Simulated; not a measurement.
# O8Sb2Se2, r2SCAN: a self-consistent calculation at fixed positions

Program: an electronic-structure code (development build), plane waves with its own PAW datasets. The cell is a known structure type with other elements put in, then strained and with its atoms displaced. It was generated, and needn't be a real material.

## Input

Lengths are in Å, energies in eV and positions fractional. Keys for the starting density, mixing and convergence are left out.

```yaml
crystal:
  lattice:
    - [4.438008, 0.024612, 0.039959]
    - [-0.046744, 6.631729, 0.057676]
    - [-2.134034, -3.278829, 6.019022]
  atoms:
    - { symbol: O, position: [0.33151, 0.781316, 0.175108] }
    - { symbol: Sb, position: [0.383985, 0.091106, 0.229953] }
    - { symbol: O, position: [0.80585, 0.256969, 0.465407] }
    - { symbol: O, position: [0.703161, 0.058681, 0.116929] }
    - { symbol: O, position: [0.350984, 0.449866, 0.229897] }
    - { symbol: O, position: [0.844728, 0.743848, 0.508631] }
    - { symbol: Se, position: [0.869641, 0.356692, 0.758666] }
    - { symbol: Sb, position: [0.625017, 0.887755, 0.76844] }
    - { symbol: O, position: [0.031329, 0.957817, 0.881389] }
    - { symbol: O, position: [0.598014, 0.552392, 0.773072] }
    - { symbol: O, position: [0.634702, 0.192108, 0.780244] }
    - { symbol: Se, position: [0.627613, 0.627069, 0.26358] }
kpoints:
  mp_grid: { grid: [4, 3, 3], shift: [0.5, 0.5, 0.0] }
magnetization:
  spin_polarized: false
scf:
  occupations: { method: fermi_dirac }
  lower_state_search: "off"
hamiltonian:
  pseudopotentials: { kind: paw }
  xc: r2scan
basis:
  ecutwfc: 500
```

## Result

- Free energy: -28489.4017 eV per cell, -2374.1168 eV per atom (its zero depends on the PAW datasets)
- Energy extrapolated to zero smearing: -28489.3518 eV per cell
- Valence electrons: 110
- k-points at the start of the run: 18
- Spin: not polarised

Electrons near each atom are the smooth valence density's integral over a sphere (radii in Å: O 0.95, Sb 1.40, Se 1.40). The spheres may overlap, only waves up to 11 Å⁻¹ are summed, and the values aren't ionic charges.

| Atom | Electrons |
|---|---|
| O 1 | 5.79 |
| Sb 2 | 13.71 |
| O 3 | 5.71 |
| O 4 | 5.83 |
| O 5 | 5.89 |
| O 6 | 5.96 |
| Se 7 | 16.59 |
| Sb 8 | 13.87 |
| O 9 | 5.89 |
| O 10 | 5.70 |
| O 11 | 5.98 |
| Se 12 | 17.55 |

Long-wave Fourier components of the smooth valence density, as its integral over the cell times exp(-iG·r), in electrons:

| h k l | d, Å | Re | Im |
|---|---|---|---|
| 0 0 1 | 6.066 | 5.12 | -0.30 |
| 0 1 0 | 5.860 | 4.15 | 0.22 |
| 0 1 -1 | 5.778 | 1.86 | -1.66 |
| 1 0 0 | 4.194 | -20.8 | 29.8 |
| 1 0 -1 | 4.142 | 19.3 | -27.1 |
| 1 -1 0 | 3.691 | -3.21 | 2.81 |
| 1 1 -1 | 3.685 | 2.49 | -1.33 |
| 0 1 1 | 3.479 | 16.9 | 0.99 |
| 0 1 -2 | 3.427 | 5.85 | 4.07 |
| 0 2 -1 | 3.316 | 47.1 | 4.14 |
| 1 1 0 | 3.185 | -1.65 | -15.2 |
| 1 -1 1 | 3.163 | -9.62 | -10.8 |
| 1 -1 -1 | 3.144 | 5.52 | 16.9 |
| 1 1 -2 | 3.115 | 2.62 | 15.5 |

This state isn't known to be the ground state.
